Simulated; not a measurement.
# Pr2Se2Te4, PBE: a self-consistent calculation at fixed positions

Program: an electronic-structure code (development build), plane waves with its own PAW datasets. The cell is disordered. It was generated, and needn't be a real material.

## Input

Lengths are in Å, energies in eV and positions fractional. Keys for the starting density, mixing and convergence are left out.

```yaml
crystal:
  lattice:
    - [5.08191, 0.925175, 0.242654]
    - [-0.432906, 5.991129, -1.35649]
    - [-0.726523, 1.22654, 7.240886]
  atoms:
    - { symbol: Pr, position: [0.210125, 0.882305, 0.869157] }
    - { symbol: Pr, position: [0.70081, 0.133443, 0.145815] }
    - { symbol: Se, position: [0.21669, 0.157214, 0.381274] }
    - { symbol: Se, position: [0.679064, 0.085627, 0.713609] }
    - { symbol: Te, position: [0.458587, 0.641897, 0.243532] }
    - { symbol: Te, position: [0.993433, 0.797745, 0.444716] }
    - { symbol: Te, position: [0.294951, 0.421922, 0.672324] }
    - { symbol: Te, position: [0.787878, 0.417227, 0.515067] }
kpoints:
  mp_grid: { grid: [4, 3, 3], shift: [0.5, 0.0, 0.5] }
magnetization:
  spin_polarized: false
scf:
  occupations: { method: fermi_dirac }
  lower_state_search: "off"
hamiltonian:
  pseudopotentials: { kind: paw }
  xc: pbe
basis:
  ecutwfc: 420
```

## Result

- Free energy: -52726.5317 eV per cell, -6590.8165 eV per atom (its zero depends on the PAW datasets)
- Energy extrapolated to zero smearing: -52726.0097 eV per cell
- Valence electrons: 122
- k-points at the start of the run: 18
- Spin: not polarised

Electrons near each atom are the smooth valence density's integral over a sphere (radii in Å: Pr 1.40, Se 1.40, Te 1.40). The spheres may overlap, only waves up to 11 Å⁻¹ are summed, and the values aren't ionic charges.

| Atom | Electrons |
|---|---|
| Pr 1 | 10.42 |
| Pr 2 | 10.44 |
| Se 3 | 15.12 |
| Se 4 | 15.10 |
| Te 5 | 14.15 |
| Te 6 | 14.18 |
| Te 7 | 14.25 |
| Te 8 | 14.29 |

Long-wave Fourier components of the smooth valence density, as its integral over the cell times exp(-iG·r), in electrons:

| h k l | d, Å | Re | Im |
|---|---|---|---|
| 0 0 1 | 7.370 | -34.2 | -1.54 |
| 0 1 0 | 6.124 | 6.02 | -9.52 |
| 1 0 0 | 5.147 | -3.92 | -3.91 |
| 0 1 -1 | 4.820 | 3.10 | 5.85 |
| 0 1 1 | 4.608 | 21.0 | 10.1 |
| 1 0 -1 | 4.253 | -11.8 | -1.79 |
| 1 0 1 | 4.188 | -15.7 | 0.28 |
| 1 1 0 | 4.136 | 16.2 | 10.8 |
| 1 -1 0 | 3.770 | -0.53 | -1.32 |
| 0 0 2 | 3.685 | -10.6 | 2.00 |
| 1 1 -1 | 3.677 | 29.4 | 2.97 |
| 1 1 1 | 3.541 | -13.2 | -3.00 |
| 1 -1 1 | 3.378 | -13.4 | -1.11 |
| 1 -1 -1 | 3.335 | -8.06 | 26.9 |

This state isn't known to be the ground state.
